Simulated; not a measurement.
# Bi6As2S6, BLYP: a self-consistent calculation at fixed positions

Program: an electronic-structure code (development build), plane waves with its own PAW datasets. The cell is a known structure type with other elements put in, at an estimated volume. It was generated, and needn't be a real material.

## Input

Lengths are in Å, energies in eV and positions fractional. Keys for the starting density, mixing and convergence are left out.

```yaml
crystal:
  lattice:
    - [5.893729, 3.402742, 3.103465]
    - [-5.893729, 3.402742, 3.103465]
    - [0.0, -6.805495, 3.103465]
  atoms:
    - { symbol: Bi, position: [0.4626, 0.2724, 0.9124] }
    - { symbol: Bi, position: [0.9124, 0.4626, 0.2724] }
    - { symbol: Bi, position: [0.2724, 0.9124, 0.4626] }
    - { symbol: Bi, position: [0.4124, 0.7724, 0.9626] }
    - { symbol: Bi, position: [0.7724, 0.9626, 0.4124] }
    - { symbol: Bi, position: [0.9626, 0.4124, 0.7724] }
    - { symbol: As, position: [0.0, 0.0, 0.0] }
    - { symbol: As, position: [0.5, 0.5, 0.5] }
    - { symbol: S, position: [0.5774, 0.236, 0.2546] }
    - { symbol: S, position: [0.2546, 0.5774, 0.236] }
    - { symbol: S, position: [0.236, 0.2546, 0.5774] }
    - { symbol: S, position: [0.7546, 0.736, 0.0774] }
    - { symbol: S, position: [0.736, 0.0774, 0.7546] }
    - { symbol: S, position: [0.0774, 0.7546, 0.736] }
kpoints:
  mp_grid: { grid: [3, 3, 3], shift: [0.5, 0.5, 0.5] }
magnetization:
  spin_polarized: false
scf:
  occupations: { method: fermi_dirac, width: 0.0675 }
  lower_state_search: "off"
hamiltonian:
  pseudopotentials: { kind: paw }
  xc: blyp
basis:
  ecutwfc: 420
```

## Result

- Free energy: -89718.8997 eV per cell, -6408.4928 eV per atom (its zero depends on the PAW datasets)
- Energy extrapolated to zero smearing: -89718.8089 eV per cell
- Valence electrons: 156
- k-points at the start of the run: 6
- Spin: not polarised

Electrons near each atom are the smooth valence density's integral over a sphere (radii in Å: Bi 1.40, As 1.40, S 1.32). The spheres may overlap, only waves up to 11 Å⁻¹ are summed, and the values aren't ionic charges.

| Atom | Electrons |
|---|---|
| Bi 1 | 12.77 |
| Bi 2 | 12.77 |
| Bi 3 | 12.77 |
| Bi 4 | 12.77 |
| Bi 5 | 12.77 |
| Bi 6 | 12.77 |
| As 7 | 13.63 |
| As 8 | 13.63 |
| S 9 | 5.31 |
| S 10 | 5.31 |
| S 11 | 5.31 |
| S 12 | 5.31 |
| S 13 | 5.31 |
| S 14 | 5.31 |

Long-wave Fourier components of the smooth valence density, as its integral over the cell times exp(-iG·r), in electrons:

| h k l | d, Å | Re | Im |
|---|---|---|---|
| 0 1 -1 | 5.894 | -3.50 | 0.00 |
| 1 -1 0 | 5.894 | -3.50 | 0.00 |
| 1 0 -1 | 5.894 | -3.50 | 0.00 |
| 0 1 1 | 4.236 | 14.4 | 0.56 |
| 1 0 1 | 4.236 | 14.4 | 0.56 |
| 1 1 0 | 4.236 | 14.4 | 0.56 |
| 1 -2 0 | 3.564 | 24.2 | 8.68 |
| 0 2 -1 | 3.564 | -24.2 | 8.68 |
| 0 1 -2 | 3.564 | 24.2 | 8.68 |
| 1 0 -2 | 3.564 | -24.2 | -8.68 |
| 2 0 -1 | 3.564 | 24.2 | -8.68 |
| 2 -1 0 | 3.564 | -24.2 | 8.68 |
| 0 2 0 | 3.439 | 19.3 | 23.0 |
| 0 0 2 | 3.439 | 19.3 | 23.0 |

This state isn't known to be the ground state.
